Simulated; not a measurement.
# La2Ho2, r2SCAN +U: a self-consistent calculation at fixed positions

Program: an electronic-structure code (development build), plane waves with its own PAW datasets. The cell is a known structure type with other elements put in, at an estimated volume. It was generated, and needn't be a real material.

## Input

Lengths are in Å, energies in eV and positions fractional. Keys for the starting density, mixing and convergence are left out.

```yaml
crystal:
  lattice:
    - [3.04284931, 6.08569862, 3.04284931]
    - [3.04284931, 0.0, 3.04284931]
    - [-3.04284931, 0.0, 3.04284931]
  atoms:
    - { symbol: La, position: [0.0, 0.5, 0.5], spin: 0.0 }
    - { symbol: La, position: [0.5, 0.5, 0.0], spin: 0.0 }
    - { symbol: Ho, position: [0.0, 0.0, 0.0], spin: 4.0 }
    - { symbol: Ho, position: [0.5, 0.0, 0.5], spin: 4.0 }
kpoints:
  mp_grid: { grid: [3, 5, 4], shift: [0.0, 0.5, 0.5] }
magnetization:
  spin_polarized: true
scf:
  occupations: { method: fermi_dirac, width: 0.0199 }
hamiltonian:
  pseudopotentials: { kind: paw }
  xc: r2scan
  hubbard:
    projectors: all-electron-ortho-atomic
    sites: [{ species: Ho, l: f, u: 8.11, j: 0.49 }]
basis:
  ecutwfc: 500
```

## Result

- Free energy: -35190.8369 eV per cell, -8797.7092 eV per atom (its zero depends on the PAW datasets)
- Energy extrapolated to zero smearing: -35190.8348 eV per cell
- Valence electrons: 64
- k-points at the start of the run: 30 (the crystal's symmetry wasn't imposed)
- Spin: collinear
- Total spin moment of the cell: about 9.4 μB

Electrons near each atom are the smooth valence density's integral over a sphere (radii in Å: La 1.40, Ho 1.40). The spheres may overlap, only waves up to 11 Å⁻¹ are summed, and the values aren't ionic charges. The spin moments are the program's own, from other spheres that don't overlap.

| Atom | Electrons | Spin moment, μB |
|---|---|---|
| La 1 | 8.52 | 0.18 |
| La 2 | 8.52 | 0.18 |
| Ho 3 | 19.04 | 4.27 |
| Ho 4 | 19.04 | 4.27 |

Long-wave Fourier components of the smooth valence density, as its integral over the cell times exp(-iG·r), in electrons:

| h k l | d, Å | Re | Im |
|---|---|---|---|
| 1 0 -1 | 3.514 | 19.4 | 0.00 |
| 0 1 0 | 3.514 | 19.4 | 0.00 |
| 1 0 1 | 3.514 | 19.4 | 0.00 |
| 2 1 0 | 3.514 | 19.4 | 0.00 |
| 1 1 1 | 3.043 | 34.9 | 0.00 |
| 1 1 -1 | 3.043 | 34.9 | 0.00 |
| 2 0 0 | 3.043 | 34.9 | 0.00 |
| 0 0 2 | 2.152 | 23.7 | 0.00 |
| 1 -1 -1 | 2.152 | 23.7 | 0.00 |
| 2 2 0 | 2.152 | 23.8 | 0.00 |
| 3 1 -1 | 2.152 | 23.7 | 0.00 |
| 1 -1 1 | 2.152 | 23.7 | 0.00 |
| 3 1 1 | 2.152 | 23.7 | 0.00 |
| 0 1 2 | 1.835 | 14.7 | 0.00 |

This state isn't known to be the ground state. An open f shell has many self-consistent states, and a run often ends in a higher one.
